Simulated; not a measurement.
# BiSc, a composed functional: a self-consistent calculation at fixed positions

Program: an electronic-structure code (development build), plane waves with its own PAW datasets. The cell is a known structure type with other elements put in, then strained and with its atoms displaced. It was generated, and needn't be a real material.

## Input

Lengths are in Å, energies in eV and positions fractional. Keys for the starting density, mixing and convergence are left out.

```yaml
crystal:
  lattice:
    - [3.801498, -0.039938, 0.000329]
    - [-0.039938, 3.848442, 0.055092]
    - [0.000329, 0.055092, 3.752311]
  atoms:
    - { symbol: Bi, position: [0.969844, 0.005935, 0.068027] }
    - { symbol: Sc, position: [0.457633, 0.594089, 0.54666] }
kpoints:
  mp_grid: { grid: [5, 5, 5], shift: [0.5, 0.0, 0.5] }
magnetization:
  spin_polarized: false
scf:
  occupations: { method: gaussian, width: 0.2185 }
  lower_state_search: "off"
hamiltonian:
  pseudopotentials: { kind: paw }
  xc: { exchange: { pbe: 0.74, rpw86: 0.26 }, correlation: vwn5 }
basis:
  ecutwfc: 420
```

## Result

- Free energy: -14681.9022 eV per cell, -7340.9511 eV per atom (its zero depends on the PAW datasets)
- Energy extrapolated to zero smearing: -14681.8810 eV per cell
- Valence electrons: 26
- k-points at the start of the run: 63
- Spin: not polarised

Electrons near each atom are the smooth valence density's integral over a sphere (radii in Å: Bi 1.40, Sc 1.40). The spheres may overlap, only waves up to 11 Å⁻¹ are summed, and the values aren't ionic charges.

| Atom | Electrons |
|---|---|
| Bi 1 | 13.02 |
| Sc 2 | 9.43 |

Long-wave Fourier components of the smooth valence density, as its integral over the cell times exp(-iG·r), in electrons:

| h k l | d, Å | Re | Im |
|---|---|---|---|
| 0 1 0 | 3.847 | 3.75 | 3.91 |
| 1 0 0 | 3.801 | 2.51 | -0.11 |
| 0 0 1 | 3.751 | 1.82 | -1.94 |
| 1 -1 0 | 2.732 | 10.7 | 6.04 |
| 0 1 1 | 2.725 | 10.0 | -7.70 |
| 1 1 0 | 2.676 | 12.2 | -0.80 |
| 1 0 1 | 2.671 | 12.4 | -1.77 |
| 1 0 -1 | 2.669 | 10.4 | 7.00 |
| 0 1 -1 | 2.647 | 11.7 | 0.90 |
| 1 -1 -1 | 2.230 | 2.21 | -1.14 |
| 1 1 1 | 2.200 | 1.10 | 1.31 |
| 1 -1 1 | 2.188 | 0.99 | -3.47 |
| 1 1 -1 | 2.158 | -0.47 | 2.82 |
| 0 2 0 | 1.923 | 5.41 | -3.94 |

This state isn't known to be the ground state.
